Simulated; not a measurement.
# Sc2Mn8Al16, LDA: a self-consistent calculation at fixed positions

Program: an electronic-structure code (development build), plane waves with its own PAW datasets. The cell is strained, with displaced atoms. It was generated, and needn't be a real material.

## Input

Lengths are in Å, energies in eV and positions fractional. Keys for the starting density, mixing and convergence are left out.

```yaml
crystal:
  lattice:
    - [-4.344349, 4.330717, 7.537011]
    - [4.361721, -4.391729, 2.557614]
    - [4.3616, 4.361102, 2.504751]
  atoms:
    - { symbol: Sc, position: [0.990393, 0.007788, 0.019886] }
    - { symbol: Sc, position: [0.509973, 0.47982, 0.002731] }
    - { symbol: Mn, position: [0.002467, 0.993571, 0.494372] }
    - { symbol: Mn, position: [0.497697, 0.502964, 0.502212] }
    - { symbol: Mn, position: [0.260033, 0.752782, 0.004983] }
    - { symbol: Mn, position: [0.751992, 0.250975, 0.996991] }
    - { symbol: Mn, position: [0.255177, 0.261735, 0.506276] }
    - { symbol: Mn, position: [0.756201, 0.76548, 0.481304] }
    - { symbol: Mn, position: [0.009208, 0.494925, 0.98161] }
    - { symbol: Mn, position: [0.500888, 0.987667, 0.002602] }
    - { symbol: Al, position: [0.360981, 0.148367, 0.796708] }
    - { symbol: Al, position: [0.859179, 0.631477, 0.772358] }
    - { symbol: Al, position: [0.245079, 0.458199, 0.780863] }
    - { symbol: Al, position: [0.746663, 0.972818, 0.792294] }
    - { symbol: Al, position: [0.160036, 0.366221, 0.207598] }
    - { symbol: Al, position: [0.642834, 0.860714, 0.215247] }
    - { symbol: Al, position: [0.266256, 0.032657, 0.222667] }
    - { symbol: Al, position: [0.747975, 0.550239, 0.216532] }
    - { symbol: Al, position: [0.327091, 0.676506, 0.329672] }
    - { symbol: Al, position: [0.827402, 0.142021, 0.326878] }
    - { symbol: Al, position: [0.99606, 0.676122, 0.334487] }
    - { symbol: Al, position: [0.499499, 0.151366, 0.334325] }
    - { symbol: Al, position: [0.166973, 0.829428, 0.65624] }
    - { symbol: Al, position: [0.669428, 0.322669, 0.670088] }
    - { symbol: Al, position: [0.995632, 0.343413, 0.666866] }
    - { symbol: Al, position: [0.488901, 0.847395, 0.676329] }
kpoints:
  mp_grid: { grid: [2, 3, 3], shift: [0.0, 0.0, 0.5] }
magnetization:
  spin_polarized: false
scf:
  occupations: { method: methfessel_paxton, width: 0.1292 }
  lower_state_search: "off"
hamiltonian:
  pseudopotentials: { kind: paw }
  xc: lda
basis:
  ecutwfc: 420
```

## Result

- Free energy: -43120.8616 eV per cell, -1658.4947 eV per atom (its zero depends on the PAW datasets)
- Energy extrapolated to zero smearing: -43120.8650 eV per cell
- Valence electrons: 190
- k-points at the start of the run: 10
- Spin: not polarised

Electrons near each atom are the smooth valence density's integral over a sphere (radii in Å: Sc 1.40, Mn 1.40, Al 1.40). The spheres may overlap, only waves up to 11 Å⁻¹ are summed, and the values aren't ionic charges.

| Atom | Electrons |
|---|---|
| Sc 1 | 9.56 |
| Sc 2 | 9.53 |
| Mn 3 | 14.83 |
| Mn 4 | 14.82 |
| Mn 5 | 14.94 |
| Mn 6 | 14.95 |
| Mn 7 | 14.88 |
| Mn 8 | 14.96 |
| Mn 9 | 14.84 |
| Mn 10 | 15.09 |
| Al 11 | 2.43 |
| Al 12 | 2.44 |
| Al 13 | 2.55 |
| Al 14 | 2.45 |
| Al 15 | 2.38 |
| Al 16 | 2.58 |
| Al 17 | 2.53 |
| Al 18 | 2.40 |
| Al 19 | 2.35 |
| Al 20 | 2.34 |
| Al 21 | 2.28 |
| Al 22 | 2.29 |
| Al 23 | 2.23 |
| Al 24 | 2.25 |
| Al 25 | 2.30 |
| Al 26 | 2.28 |

Long-wave Fourier components of the smooth valence density, as its integral over the cell times exp(-iG·r), in electrons:

| h k l | d, Å | Re | Im |
|---|---|---|---|
| 1 0 0 | 8.722 | -1.12 | -0.07 |
| 0 1 0 | 6.220 | 1.17 | 0.04 |
| 0 0 1 | 6.176 | 14.3 | -1.59 |
| 1 -1 0 | 6.175 | 13.2 | 3.26 |
| 1 0 1 | 6.155 | 0.14 | 1.50 |
| 0 1 1 | 5.043 | 3.32 | -6.24 |
| 1 1 0 | 4.395 | 12.0 | 2.80 |
| 1 -1 1 | 4.376 | -80.4 | -2.49 |
| 1 1 1 | 4.374 | 12.5 | -6.34 |
| 1 0 -1 | 4.371 | -2.62 | 0.48 |
| 2 0 0 | 4.361 | 11.8 | 2.54 |
| 1 -1 -1 | 4.357 | -80.5 | 5.76 |
| 2 0 1 | 4.349 | 12.7 | 0.02 |
| 2 -1 0 | 4.348 | 1.51 | 2.83 |

This state isn't known to be the ground state.
